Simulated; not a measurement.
# Mn2O6K2, r2SCAN +U: a self-consistent calculation at fixed positions

Program: an electronic-structure code (development build), plane waves with its own PAW datasets. The cell is a known structure type with other elements put in, at an estimated volume. It was generated, and needn't be a real material.

## Input

Lengths are in Å, energies in eV and positions fractional. Keys for the starting density, mixing and convergence are left out.

```yaml
crystal:
  lattice:
    - [3.91533515, 3.91533515, 0.0]
    - [0.0, 3.91533515, 3.9809818]
    - [3.91533515, 0.0, 3.9809818]
  atoms:
    - { symbol: Mn, position: [0.25, 0.25, 0.25], spin: 4.5 }
    - { symbol: Mn, position: [0.75, 0.75, 0.75], spin: 4.5 }
    - { symbol: O, position: [0.478, 0.022, 0.022] }
    - { symbol: O, position: [0.978, 0.522, 0.522] }
    - { symbol: K, position: [0.491, 0.509, 0.509] }
    - { symbol: K, position: [0.991, 0.009, 0.009] }
    - { symbol: O, position: [0.48, 0.52, 0.02] }
    - { symbol: O, position: [0.98, 0.02, 0.52] }
    - { symbol: O, position: [0.48, 0.02, 0.52] }
    - { symbol: O, position: [0.98, 0.52, 0.02] }
kpoints:
  mp_grid: { grid: [4, 4, 4], shift: [0.0, 0.0, 0.0] }
magnetization:
  spin_polarized: true
scf:
  occupations: { method: cold, width: 0.1116 }
hamiltonian:
  pseudopotentials: { kind: paw }
  xc: r2scan
  hubbard:
    projectors: all-electron-ortho-atomic
    sites: [{ species: Mn, l: d, u_eff: 5.3 }]
basis:
  ecutwfc: 500
```

## Result

- Free energy: -14297.5937 eV per cell, -1429.7594 eV per atom (its zero depends on the PAW datasets)
- Energy extrapolated to zero smearing: -14297.5953 eV per cell
- Valence electrons: 84
- k-points at the start of the run: 13
- Spin: collinear
- Total spin moment of the cell: about 4.0 μB

Electrons near each atom are the smooth valence density's integral over a sphere (radii in Å: Mn 1.40, O 0.95, K 1.40). The spheres may overlap, only waves up to 11 Å⁻¹ are summed, and the values aren't ionic charges. The spin moments are the program's own, from other spheres that don't overlap.

| Atom | Electrons | Spin moment, μB |
|---|---|---|
| Mn 1 | 15.14 | 3.29 |
| Mn 2 | 15.14 | 3.29 |
| O 3 | 5.60 | -0.56 |
| O 4 | 5.60 | -0.56 |
| K 5 | 7.94 | 0.01 |
| K 6 | 7.94 | 0.01 |
| O 7 | 5.57 | -0.62 |
| O 8 | 5.57 | -0.62 |
| O 9 | 5.57 | -0.62 |
| O 10 | 5.57 | -0.62 |

Long-wave Fourier components of the smooth valence density, as its integral over the cell times exp(-iG·r), in electrons:

| h k l | d, Å | Re | Im |
|---|---|---|---|
| 0 1 1 | 3.981 | -20.7 | 0.85 |
| 1 1 0 | 3.915 | -20.8 | 0.00 |
| 1 0 1 | 3.915 | -20.8 | 0.00 |
| 1 2 1 | 2.792 | 20.6 | 1.32 |
| 1 -1 0 | 2.792 | 20.6 | -1.32 |
| 1 0 -1 | 2.792 | 20.6 | -1.32 |
| 1 1 2 | 2.792 | 20.6 | 1.32 |
| 0 1 -1 | 2.769 | 20.2 | 0.00 |
| 2 1 1 | 2.769 | 20.2 | 0.00 |
| 0 2 0 | 2.273 | 10.8 | -6.30 |
| 2 0 0 | 2.273 | 10.8 | 6.30 |
| 2 2 2 | 2.273 | 10.8 | -6.30 |
| 0 0 2 | 2.273 | 10.8 | -6.30 |
| 0 2 2 | 1.990 | 36.1 | -10.2 |

This state isn't known to be the ground state.
